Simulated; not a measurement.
# Li2Ti4O8, PBE: a self-consistent calculation at fixed positions

Program: an electronic-structure code (development build), plane waves with its own PAW datasets. The cell matches entry 1001100 of the Crystallography Open Database, at 1.006 times its volume per atom.

## Input

Lengths are in Å, energies in eV and positions fractional. Keys for the starting density, mixing and convergence are left out.

```yaml
crystal:
  lattice:
    - [0.0, 4.204261, 4.204261]
    - [4.204261, 0.0, 4.204261]
    - [4.204261, 4.204261, 0.0]
  atoms:
    - { symbol: Li, position: [0.0, 0.0, 0.0] }
    - { symbol: Li, position: [0.25, 0.25, 0.25] }
    - { symbol: Ti, position: [0.625, 0.625, 0.625] }
    - { symbol: Ti, position: [0.125, 0.625, 0.625] }
    - { symbol: Ti, position: [0.625, 0.625, 0.125] }
    - { symbol: Ti, position: [0.625, 0.125, 0.625] }
    - { symbol: O, position: [0.39, 0.39, 0.39] }
    - { symbol: O, position: [0.42, 0.86, 0.86] }
    - { symbol: O, position: [0.39, 0.39, 0.83] }
    - { symbol: O, position: [0.86, 0.42, 0.86] }
    - { symbol: O, position: [0.83, 0.39, 0.39] }
    - { symbol: O, position: [0.86, 0.86, 0.86] }
    - { symbol: O, position: [0.39, 0.83, 0.39] }
    - { symbol: O, position: [0.86, 0.86, 0.42] }
kpoints:
  mp_grid: { grid: [4, 4, 4], shift: [0.0, 0.0, 0.0] }
magnetization:
  spin_polarized: false
scf:
  occupations: { method: fermi_dirac }
  lower_state_search: "off"
hamiltonian:
  pseudopotentials: { kind: paw }
  xc: pbe
basis:
  ecutwfc: 420
```

## Result

- Free energy: -14967.6953 eV per cell, -1069.1211 eV per atom (its zero depends on the PAW datasets)
- Energy extrapolated to zero smearing: -14967.6107 eV per cell
- Valence electrons: 102
- k-points at the start of the run: 8
- Spin: not polarised

Electrons near each atom are the smooth valence density's integral over a sphere (radii in Å: Li 1.40, Ti 1.40, O 0.95). The spheres may overlap, only waves up to 11 Å⁻¹ are summed, and the values aren't ionic charges.

| Atom | Electrons |
|---|---|
| Li 1 | 3.19 |
| Li 2 | 3.19 |
| Ti 3 | 11.95 |
| Ti 4 | 11.95 |
| Ti 5 | 11.95 |
| Ti 6 | 11.95 |
| O 7 | 5.78 |
| O 8 | 5.78 |
| O 9 | 5.78 |
| O 10 | 5.78 |
| O 11 | 5.78 |
| O 12 | 5.78 |
| O 13 | 5.78 |
| O 14 | 5.78 |

Long-wave Fourier components of the smooth valence density, as its integral over the cell times exp(-iG·r), in electrons:

| h k l | d, Å | Re | Im |
|---|---|---|---|
| 0 0 1 | 4.855 | -15.4 | 15.4 |
| 0 1 0 | 4.855 | -15.4 | 15.4 |
| 1 0 0 | 4.855 | -15.4 | 15.4 |
| 1 1 1 | 4.855 | -15.4 | -15.4 |
| 0 1 -1 | 2.973 | 4.97 | 0.00 |
| 1 0 -1 | 2.973 | 4.97 | 0.00 |
| 1 1 2 | 2.973 | 4.97 | 0.00 |
| 1 -1 0 | 2.973 | 4.97 | 0.00 |
| 1 2 1 | 2.973 | 4.97 | 0.00 |
| 2 1 1 | 2.973 | 4.97 | 0.00 |
| 1 1 -1 | 2.535 | 9.45 | -9.45 |
| 1 2 0 | 2.535 | 9.45 | 9.45 |
| 2 1 0 | 2.535 | 9.45 | 9.45 |
| 2 2 1 | 2.535 | 9.45 | -9.45 |

This state isn't known to be the ground state.
